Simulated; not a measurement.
# Pb2Se2, r2SCAN: a self-consistent calculation at fixed positions

Program: an electronic-structure code (development build), plane waves with its own PAW datasets. The cell is strained, with displaced atoms. It was generated, and needn't be a real material.

## Input

Lengths are in Å, energies in eV and positions fractional. Keys for the starting density, mixing and convergence are left out.

```yaml
crystal:
  lattice:
    - [-3.044709, 6.15937, 3.055926]
    - [3.067892, -0.002721, 3.084552]
    - [3.06264, 3.087385, 0.002532]
  atoms:
    - { symbol: Pb, position: [0.995633, 0.974948, 0.007245] }
    - { symbol: Pb, position: [0.501939, 0.529952, 0.958904] }
    - { symbol: Se, position: [0.261273, 0.777762, 0.480775] }
    - { symbol: Se, position: [0.743027, 0.284539, 0.515501] }
kpoints:
  mp_grid: { grid: [3, 5, 5], shift: [0.0, 0.5, 0.5] }
magnetization:
  spin_polarized: false
scf:
  occupations: { method: fermi_dirac }
  lower_state_search: "off"
hamiltonian:
  pseudopotentials: { kind: paw }
  xc: r2scan
basis:
  ecutwfc: 500
```

## Result

- Free energy: -34800.5641 eV per cell, -8700.1410 eV per atom (its zero depends on the PAW datasets)
- Energy extrapolated to zero smearing: -34800.5640 eV per cell
- Valence electrons: 60
- k-points at the start of the run: 38
- Spin: not polarised

Electrons near each atom are the smooth valence density's integral over a sphere (radii in Å: Pb 1.40, Se 1.40). The spheres may overlap, only waves up to 11 Å⁻¹ are summed, and the values aren't ionic charges.

| Atom | Electrons |
|---|---|
| Pb 1 | 11.85 |
| Pb 2 | 11.87 |
| Se 3 | 15.01 |
| Se 4 | 15.04 |

Long-wave Fourier components of the smooth valence density, as its integral over the cell times exp(-iG·r), in electrons:

| h k l | d, Å | Re | Im |
|---|---|---|---|
| 1 0 0 | 7.070 | -1.71 | 0.49 |
| 1 0 1 | 3.720 | -1.02 | -2.32 |
| 0 1 0 | 3.718 | -0.48 | 3.15 |
| 0 1 1 | 3.701 | 3.11 | -0.21 |
| 1 -1 0 | 3.557 | -6.51 | -3.95 |
| 1 1 1 | 3.553 | -6.34 | 6.41 |
| 0 0 1 | 3.549 | -6.93 | 1.53 |
| 2 0 0 | 3.535 | -6.64 | 0.91 |
| 2 0 1 | 3.084 | 37.4 | 1.48 |
| 1 1 0 | 3.076 | 36.7 | -4.77 |
| 1 -1 -1 | 3.059 | 36.6 | 2.48 |
| 2 1 1 | 2.824 | -0.42 | 0.92 |
| 2 -1 0 | 2.820 | 2.84 | -1.38 |
| 1 0 -1 | 2.811 | 3.67 | 2.27 |

This state isn't known to be the ground state.
